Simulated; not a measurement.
# CaMg2Bi2, r2SCAN: a self-consistent calculation at fixed positions

Program: an electronic-structure code (development build), plane waves with its own PAW datasets. The cell is strained, with displaced atoms. It was generated, and needn't be a real material.

## Input

Lengths are in Å, energies in eV and positions fractional. Keys for the starting density, mixing and convergence are left out.

```yaml
crystal:
  lattice:
    - [4.749459, 0.070545, -0.025359]
    - [-2.313636, 4.151692, 0.057864]
    - [-0.041077, 0.084511, 7.722683]
  atoms:
    - { symbol: Ca, position: [0.035179, 0.013035, 0.977086] }
    - { symbol: Mg, position: [0.33344, 0.748464, 0.647192] }
    - { symbol: Mg, position: [0.632084, 0.275505, 0.374974] }
    - { symbol: Bi, position: [0.228422, 0.580889, 0.229426] }
    - { symbol: Bi, position: [0.626751, 0.309504, 0.744416] }
kpoints:
  mp_grid: { grid: [4, 4, 3], shift: [0.0, 0.5, 0.5] }
magnetization:
  spin_polarized: false
scf:
  occupations: { method: fermi_dirac }
  lower_state_search: "off"
hamiltonian:
  pseudopotentials: { kind: paw }
  xc: r2scan
basis:
  ecutwfc: 500
```

## Result

- Free energy: -30499.0437 eV per cell, -6099.8087 eV per atom (its zero depends on the PAW datasets)
- Energy extrapolated to zero smearing: -30499.0436 eV per cell
- Valence electrons: 60
- k-points at the start of the run: 24
- Spin: not polarised

Electrons near each atom are the smooth valence density's integral over a sphere (radii in Å: Ca 1.40, Mg 1.40, Bi 1.40). The spheres may overlap, only waves up to 11 Å⁻¹ are summed, and the values aren't ionic charges.

| Atom | Electrons |
|---|---|
| Ca 1 | 8.37 |
| Mg 2 | 8.93 |
| Mg 3 | 8.85 |
| Bi 4 | 13.04 |
| Bi 5 | 13.15 |

Long-wave Fourier components of the smooth valence density, as the integral over the cell of the density times exp(-iG·r), in electrons:

| h k l | d, Å | Re | Im |
|---|---|---|---|
| 0 0 1 | 7.721 | -2.10 | 2.12 |
| 0 1 0 | 4.185 | -7.57 | -5.27 |
| 1 0 0 | 4.183 | -8.63 | -5.53 |
| 1 -1 0 | 4.078 | -15.5 | -4.33 |
| 0 0 2 | 3.861 | -15.5 | -1.07 |
| 0 1 1 | 3.713 | 8.74 | 7.82 |
| 1 0 1 | 3.680 | 5.63 | -9.53 |
| 1 0 -1 | 3.676 | 19.5 | 3.69 |
| 0 1 -1 | 3.646 | 3.98 | -5.42 |
| 1 -1 -1 | 3.637 | 3.81 | 1.51 |
| 1 -1 1 | 3.576 | 21.8 | 3.03 |
| 0 1 2 | 2.869 | 28.2 | 3.49 |
| 1 0 2 | 2.839 | -1.83 | 2.58 |
| 1 0 -2 | 2.835 | 22.1 | 2.00 |

This state isn't known to be the ground state.
